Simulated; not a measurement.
# Nb2Sb6Cl4Be2, r2SCAN: a self-consistent calculation at fixed positions

Program: an electronic-structure code (development build), plane waves with its own PAW datasets. The cell is a stack of two films. It was generated, and needn't be a real material.

## Input

Lengths are in Å, energies in eV and positions fractional. Keys for the starting density, mixing and convergence are left out.

```yaml
crystal:
  lattice:
    - [5.091123, -0.012616, -0.004131]
    - [0.012687, -5.056341, -0.020374]
    - [-0.012544, 0.061509, 15.330776]
  atoms:
    - { symbol: Nb, position: [0.360707, 0.714294, 0.074191] }
    - { symbol: Nb, position: [0.368826, 0.728224, 0.381468] }
    - { symbol: Sb, position: [0.363728, 0.218743, 0.073527] }
    - { symbol: Sb, position: [0.344431, 0.207653, 0.380109] }
    - { symbol: Sb, position: [0.873009, 0.724075, 0.075344] }
    - { symbol: Sb, position: [0.849824, 0.724538, 0.386082] }
    - { symbol: Sb, position: [0.350645, 0.714541, 0.230071] }
    - { symbol: Sb, position: [0.365965, 0.730516, 0.533814] }
    - { symbol: Cl, position: [0.753833, 0.355231, 0.878577] }
    - { symbol: Cl, position: [0.773535, 0.754084, 0.728403] }
    - { symbol: Cl, position: [0.257081, 0.338529, 0.73037] }
    - { symbol: Cl, position: [0.264797, 0.777866, 0.875651] }
    - { symbol: Be, position: [0.016899, 0.56859, 0.804547] }
    - { symbol: Be, position: [0.545303, 0.571186, 0.798054] }
kpoints:
  mp_grid: { grid: [4, 4, 2], shift: [0.5, 0.5, 0.5] }
magnetization:
  spin_polarized: false
scf:
  occupations: { method: gaussian, width: 0.1511 }
  lower_state_search: "off"
hamiltonian:
  pseudopotentials: { kind: paw }
  xc: r2scan
total_charge: -2
basis:
  ecutwfc: 500
```

## Result

- Free energy: -52628.8076 eV per cell, -3759.2005 eV per atom (its zero depends on the PAW datasets)
- Energy extrapolated to zero smearing: -52628.7886 eV per cell
- Valence electrons: 150
- k-points at the start of the run: 16
- Spin: not polarised

Electrons near each atom are the smooth valence density's integral over a sphere (radii in Å: Nb 1.40, Sb 1.40, Cl 1.28, Be 1.31). The spheres may overlap, only waves up to 11 Å⁻¹ are summed, and the values aren't ionic charges.

| Atom | Electrons |
|---|---|
| Nb 1 | 12.02 |
| Nb 2 | 12.43 |
| Sb 3 | 13.36 |
| Sb 4 | 13.32 |
| Sb 5 | 13.35 |
| Sb 6 | 13.30 |
| Sb 7 | 13.55 |
| Sb 8 | 13.33 |
| Cl 9 | 6.36 |
| Cl 10 | 6.44 |
| Cl 11 | 6.33 |
| Cl 12 | 6.36 |
| Be 13 | 2.83 |
| Be 14 | 2.86 |

Long-wave Fourier components of the smooth valence density, as its integral over the cell times exp(-iG·r), in electrons:

| h k l | d, Å | Re | Im |
|---|---|---|---|
| 0 0 1 | 15.330 | 3.11 | -32.1 |
| 0 0 2 | 7.665 | 12.0 | 9.42 |
| 0 0 3 | 5.110 | 7.02 | -46.7 |
| 1 0 0 | 5.091 | -27.8 | -34.9 |
| 0 1 0 | 5.056 | -13.5 | 47.2 |
| 1 0 -1 | 4.834 | 22.5 | -7.07 |
| 1 0 1 | 4.829 | -10.6 | 18.4 |
| 0 1 -1 | 4.813 | -20.0 | -5.39 |
| 0 1 1 | 4.790 | 15.2 | -11.5 |
| 1 0 -2 | 4.244 | 0.46 | -5.87 |
| 1 0 2 | 4.238 | -8.89 | -0.61 |
| 0 1 -2 | 4.236 | -0.64 | 4.99 |
| 0 1 2 | 4.205 | 8.02 | 4.71 |
| 0 0 4 | 3.833 | -22.5 | -22.8 |

This state isn't known to be the ground state.
